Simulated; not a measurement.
# CsHf, a composed functional: a self-consistent calculation at fixed positions

Program: an electronic-structure code (development build), plane waves with its own PAW datasets. The cell is a known structure type with other elements put in, at an estimated volume. It was generated, and needn't be a real material.

## Input

Lengths are in Å, energies in eV and positions fractional. Keys for the starting density, mixing and convergence are left out.

```yaml
crystal:
  lattice:
    - [3.976013, 0.0, 0.0]
    - [0.0, 3.976013, 0.0]
    - [0.0, 0.0, 3.976013]
  atoms:
    - { symbol: Cs, position: [0.0, 0.0, 0.0] }
    - { symbol: Hf, position: [0.5, 0.5, 0.5] }
kpoints:
  mp_grid: { grid: [5, 5, 5], shift: [0.5, 0.5, 0.5] }
magnetization:
  spin_polarized: false
scf:
  occupations: { method: fermi_dirac }
  lower_state_search: "off"
hamiltonian:
  pseudopotentials: { kind: paw }
  xc: { exchange: rpw86, correlation: none }
basis:
  ecutwfc: 420
```

## Result

- Free energy: -21315.1258 eV per cell, -10657.5629 eV per atom (its zero depends on the PAW datasets)
- Energy extrapolated to zero smearing: -21315.0656 eV per cell
- Valence electrons: 35
- k-points at the start of the run: 10
- Spin: not polarised

Electrons near each atom are the smooth valence density's integral over a sphere (radii in Å: Cs 1.40, Hf 1.40). The spheres may overlap, only waves up to 11 Å⁻¹ are summed, and the values aren't ionic charges.

| Atom | Electrons |
|---|---|
| Cs 1 | 6.78 |
| Hf 2 | 23.80 |

Long-wave Fourier components of the smooth valence density, as its integral over the cell times exp(-iG·r), in electrons:

| h k l | d, Å | Re | Im |
|---|---|---|---|
| 0 0 1 | 3.976 | -15.6 | 0.00 |
| 0 1 0 | 3.976 | -15.6 | 0.00 |
| 1 0 0 | 3.976 | -15.6 | 0.00 |
| 0 1 1 | 2.812 | 19.0 | 0.00 |
| 0 1 -1 | 2.812 | 19.0 | 0.00 |
| 1 0 1 | 2.812 | 19.0 | 0.00 |
| 1 0 -1 | 2.812 | 19.0 | 0.00 |
| 1 1 0 | 2.812 | 19.0 | 0.00 |
| 1 -1 0 | 2.812 | 19.0 | 0.00 |
| 1 1 1 | 2.296 | -12.6 | 0.00 |
| 1 1 -1 | 2.296 | -12.6 | 0.00 |
| 1 -1 1 | 2.296 | -12.6 | 0.00 |
| 1 -1 -1 | 2.296 | -12.6 | 0.00 |
| 0 0 2 | 1.988 | 12.8 | 0.00 |

This state isn't known to be the ground state.
